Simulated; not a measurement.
# La4F12, a composed functional: a self-consistent calculation at fixed positions

Program: an electronic-structure code (development build), plane waves with its own PAW datasets. The cell is a slab in vacuum. It was generated, and needn't be a real material.

## Input

Lengths are in Å, energies in eV and positions fractional. Keys for the starting density, mixing and convergence are left out.

```yaml
crystal:
  lattice:
    - [7.259762, 0.0, 0.0]
    - [-0.099614, 4.101997, 0.0]
    - [0.0, 0.0, 14.435236]
  atoms:
    - { symbol: La, position: [0.254578, 0.759616, 0.197336] }
    - { symbol: La, position: [0.252807, 0.26826, 0.455733] }
    - { symbol: La, position: [0.748884, 0.77128, 0.040999] }
    - { symbol: La, position: [0.74977, 0.265935, 0.287682] }
    - { symbol: F, position: [0.251984, 0.251058, 0.120173] }
    - { symbol: F, position: [0.273894, 0.772969, 0.363787] }
    - { symbol: F, position: [0.746799, 0.257451, 0.122487] }
    - { symbol: F, position: [0.739949, 0.811512, 0.368826] }
    - { symbol: F, position: [0.58564, 0.729335, 0.208917] }
    - { symbol: F, position: [0.572154, 0.297727, 0.447531] }
    - { symbol: F, position: [0.058376, 0.757811, 0.043898] }
    - { symbol: F, position: [0.066362, 0.273985, 0.288919] }
    - { symbol: F, position: [0.933155, 0.760997, 0.208076] }
    - { symbol: F, position: [0.933785, 0.305617, 0.446093] }
    - { symbol: F, position: [0.428302, 0.722656, 0.047028] }
    - { symbol: F, position: [0.447629, 0.278306, 0.293589] }
kpoints:
  mp_grid: { grid: [3, 5, 1], shift: [0.0, 0.5, 0.0] }
magnetization:
  spin_polarized: false
scf:
  occupations: { method: fermi_dirac }
  lower_state_search: "off"
hamiltonian:
  pseudopotentials: { kind: paw }
  xc: { exchange: rpw86, correlation: lyp }
basis:
  ecutwfc: 420
```

## Result

- Free energy: -35028.1251 eV per cell, -2189.2578 eV per atom (its zero depends on the PAW datasets)
- Energy extrapolated to zero smearing: -35028.1248 eV per cell
- Valence electrons: 128
- k-points at the start of the run: 8
- Spin: not polarised

Electrons near each atom are the smooth valence density's integral over a sphere (radii in Å: La 1.40, F 0.96). The spheres may overlap, only waves up to 11 Å⁻¹ are summed, and the values aren't ionic charges.

| Atom | Electrons |
|---|---|
| La 1 | 8.13 |
| La 2 | 8.08 |
| La 3 | 8.14 |
| La 4 | 8.26 |
| F 5 | 6.72 |
| F 6 | 6.72 |
| F 7 | 6.74 |
| F 8 | 6.73 |
| F 9 | 6.74 |
| F 10 | 6.65 |
| F 11 | 6.67 |
| F 12 | 6.73 |
| F 13 | 6.74 |
| F 14 | 6.65 |
| F 15 | 6.67 |
| F 16 | 6.76 |

Long-wave Fourier components of the smooth valence density, as its integral over the cell times exp(-iG·r), in electrons:

| h k l | d, Å | Re | Im |
|---|---|---|---|
| 0 0 1 | 14.435 | 1.95 | -81.1 |
| 1 0 0 | 7.258 | -1.66 | 1.79 |
| 0 0 2 | 7.218 | -1.95 | -0.03 |
| 1 0 1 | 6.484 | 3.03 | 3.79 |
| 1 0 -1 | 6.484 | -0.35 | 1.20 |
| 1 0 2 | 5.118 | -1.01 | -2.98 |
| 1 0 -2 | 5.118 | 1.42 | 0.01 |
| 0 0 3 | 4.812 | 2.56 | -20.8 |
| 0 1 0 | 4.102 | -4.40 | 0.14 |
| 1 0 3 | 4.010 | -2.44 | 4.27 |
| 1 0 -3 | 4.010 | 0.23 | 1.81 |
| 0 1 1 | 3.946 | 2.40 | 28.5 |
| 0 1 -1 | 3.946 | 2.93 | 24.8 |
| 2 0 0 | 3.629 | -12.7 | 0.13 |

This state isn't known to be the ground state.
